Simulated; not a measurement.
# Ba2Hg2Ge2S8, revPBE: a self-consistent calculation at fixed positions

Program: an electronic-structure code (development build), plane waves with its own PAW datasets. The cell is a slab in vacuum. It was generated, and needn't be a real material.

## Input

Lengths are in Å, energies in eV and positions fractional. Keys for the starting density, mixing and convergence are left out.

```yaml
crystal:
  lattice:
    - [6.405534, 0.0, 0.0]
    - [3.161746, 12.006087, 0.0]
    - [0.0, 0.0, 13.38451]
  atoms:
    - { symbol: Ba, position: [0.119897, 0.052827, 0.091738] }
    - { symbol: Ba, position: [0.317838, 0.660837, 0.267838] }
    - { symbol: Hg, position: [0.608454, 0.924505, 0.2966] }
    - { symbol: Hg, position: [0.889578, 0.379148, 0.249509] }
    - { symbol: Ge, position: [0.712226, 0.781275, 0.020138] }
    - { symbol: Ge, position: [0.465454, 0.330457, 0.168194] }
    - { symbol: S, position: [0.608787, 0.469087, 0.120088] }
    - { symbol: S, position: [0.008368, 0.621457, 0.086528] }
    - { symbol: S, position: [0.724736, 0.210855, 0.230596] }
    - { symbol: S, position: [0.293027, 0.076371, 0.315752] }
    - { symbol: S, position: [0.986722, 0.881116, 0.260219] }
    - { symbol: S, position: [0.196364, 0.405283, 0.297689] }
    - { symbol: S, position: [0.46935, 0.818973, 0.137775] }
    - { symbol: S, position: [0.224192, 0.272187, 0.06271] }
kpoints:
  mp_grid: { grid: [3, 2, 1], shift: [0.5, 0.0, 0.0] }
magnetization:
  spin_polarized: false
scf:
  occupations: { method: gaussian, width: 0.0445 }
  lower_state_search: "off"
hamiltonian:
  pseudopotentials: { kind: paw }
  xc: revpbe
basis:
  ecutwfc: 420
```

## Result

- Free energy: -55400.1726 eV per cell, -3957.1552 eV per atom (its zero depends on the PAW datasets)
- Energy extrapolated to zero smearing: -55400.1644 eV per cell
- Valence electrons: 136
- k-points at the start of the run: 4
- Spin: not polarised

Electrons near each atom are the smooth valence density's integral over a sphere (radii in Å: Ba 1.40, Hg 1.40, Ge 1.40, S 1.32). The spheres may overlap, only waves up to 11 Å⁻¹ are summed, and the values aren't ionic charges.

| Atom | Electrons |
|---|---|
| Ba 1 | 7.33 |
| Ba 2 | 7.34 |
| Hg 3 | 18.62 |
| Hg 4 | 18.77 |
| Ge 5 | 12.71 |
| Ge 6 | 13.23 |
| S 7 | 5.28 |
| S 8 | 5.06 |
| S 9 | 5.40 |
| S 10 | 5.08 |
| S 11 | 5.22 |
| S 12 | 5.47 |
| S 13 | 5.41 |
| S 14 | 5.23 |

Long-wave Fourier components of the smooth valence density, as its integral over the cell times exp(-iG·r), in electrons:

| h k l | d, Å | Re | Im |
|---|---|---|---|
| 0 0 1 | 13.384 | 36.1 | -102 |
| 0 1 0 | 12.006 | 0.73 | -3.63 |
| 0 1 1 | 8.937 | -17.4 | 5.04 |
| 0 1 -1 | 8.937 | 5.43 | 1.92 |
| 0 0 2 | 6.692 | -43.9 | -22.1 |
| 1 0 0 | 6.194 | -11.2 | 12.6 |
| 1 1 0 | 6.184 | -22.6 | -6.33 |
| 0 2 0 | 6.003 | -7.06 | 41.5 |
| 0 1 2 | 5.846 | -5.00 | 31.7 |
| 0 1 -2 | 5.846 | 13.5 | 4.39 |
| 1 0 1 | 5.622 | 5.81 | 14.0 |
| 1 0 -1 | 5.622 | -9.19 | -4.37 |
| 1 1 1 | 5.614 | -10.2 | 6.40 |
| 1 1 -1 | 5.614 | -1.62 | -10.9 |

This state isn't known to be the ground state.
